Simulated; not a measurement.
# Y4As4Zn2, r2SCAN: a self-consistent calculation at fixed positions

Program: an electronic-structure code (development build), plane waves with its own PAW datasets. The cell is a known structure type with other elements put in, at an estimated volume. It was generated, and needn't be a real material.

## Input

Lengths are in Å, energies in eV and positions fractional. Keys for the starting density, mixing and convergence are left out.

```yaml
crystal:
  lattice:
    - [0.0, 0.0, 6.101755]
    - [6.249612, -3.208062, 3.050878]
    - [6.249612, 3.208062, -3.050878]
  atoms:
    - { symbol: "Y", position: [0.30525, 0.05533, 0.66583] }
    - { symbol: "Y", position: [0.69475, 0.94467, 0.33417] }
    - { symbol: "Y", position: [0.19475, 0.66583, 0.05533] }
    - { symbol: "Y", position: [0.80525, 0.33417, 0.94467] }
    - { symbol: As, position: [0.2974, 0.81087, 0.40567] }
    - { symbol: As, position: [0.7026, 0.18913, 0.59433] }
    - { symbol: As, position: [0.2026, 0.40567, 0.81087] }
    - { symbol: As, position: [0.7974, 0.59433, 0.18913] }
    - { symbol: Zn, position: [0.25, 0.5, 0.5] }
    - { symbol: Zn, position: [0.75, 0.5, 0.5] }
kpoints:
  mp_grid: { grid: [4, 3, 3], shift: [0.0, 0.5, 0.5] }
magnetization:
  spin_polarized: false
scf:
  occupations: { method: cold, width: 0.0134 }
  lower_state_search: "off"
hamiltonian:
  pseudopotentials: { kind: paw }
  xc: r2scan
basis:
  ecutwfc: 500
```

## Result

- Free energy: -41557.3592 eV per cell, -4155.7359 eV per atom (its zero depends on the PAW datasets)
- Energy extrapolated to zero smearing: -41557.3590 eV per cell
- Valence electrons: 128
- k-points at the start of the run: 14
- Spin: not polarised

Electrons near each atom are the smooth valence density's integral over a sphere (radii in Å: Y 1.40, As 1.40, Zn 1.40). The spheres may overlap, only waves up to 11 Å⁻¹ are summed, and the values aren't ionic charges.

| Atom | Electrons |
|---|---|
| Y 1 | 8.76 |
| Y 2 | 8.76 |
| Y 3 | 8.76 |
| Y 4 | 8.76 |
| As 5 | 14.22 |
| As 6 | 14.22 |
| As 7 | 14.22 |
| As 8 | 14.22 |
| Zn 9 | 11.75 |
| Zn 10 | 11.75 |

Long-wave Fourier components of the smooth valence density, as its integral over the cell times exp(-iG·r), in electrons:

| h k l | d, Å | Re | Im |
|---|---|---|---|
| 0 1 1 | 6.250 | 26.6 | 0.00 |
| 0 0 1 | 5.708 | -26.0 | 0.00 |
| 0 1 0 | 5.708 | -26.0 | 0.00 |
| 1 0 -2 | 3.610 | -19.1 | 0.00 |
| 1 2 0 | 3.610 | 19.1 | 0.00 |
| 1 1 1 | 3.610 | -19.1 | 0.00 |
| 1 -1 -1 | 3.610 | 19.1 | 0.00 |
| 0 2 1 | 3.494 | -19.5 | 0.00 |
| 0 1 2 | 3.494 | -19.5 | 0.00 |
| 0 1 -1 | 3.208 | -34.5 | 0.00 |
| 0 2 2 | 3.125 | -40.9 | 0.00 |
| 2 1 -1 | 3.051 | 44.9 | 0.00 |
| 0 0 2 | 2.854 | 12.2 | 0.00 |
| 0 2 0 | 2.854 | 12.2 | 0.00 |

This state isn't known to be the ground state.
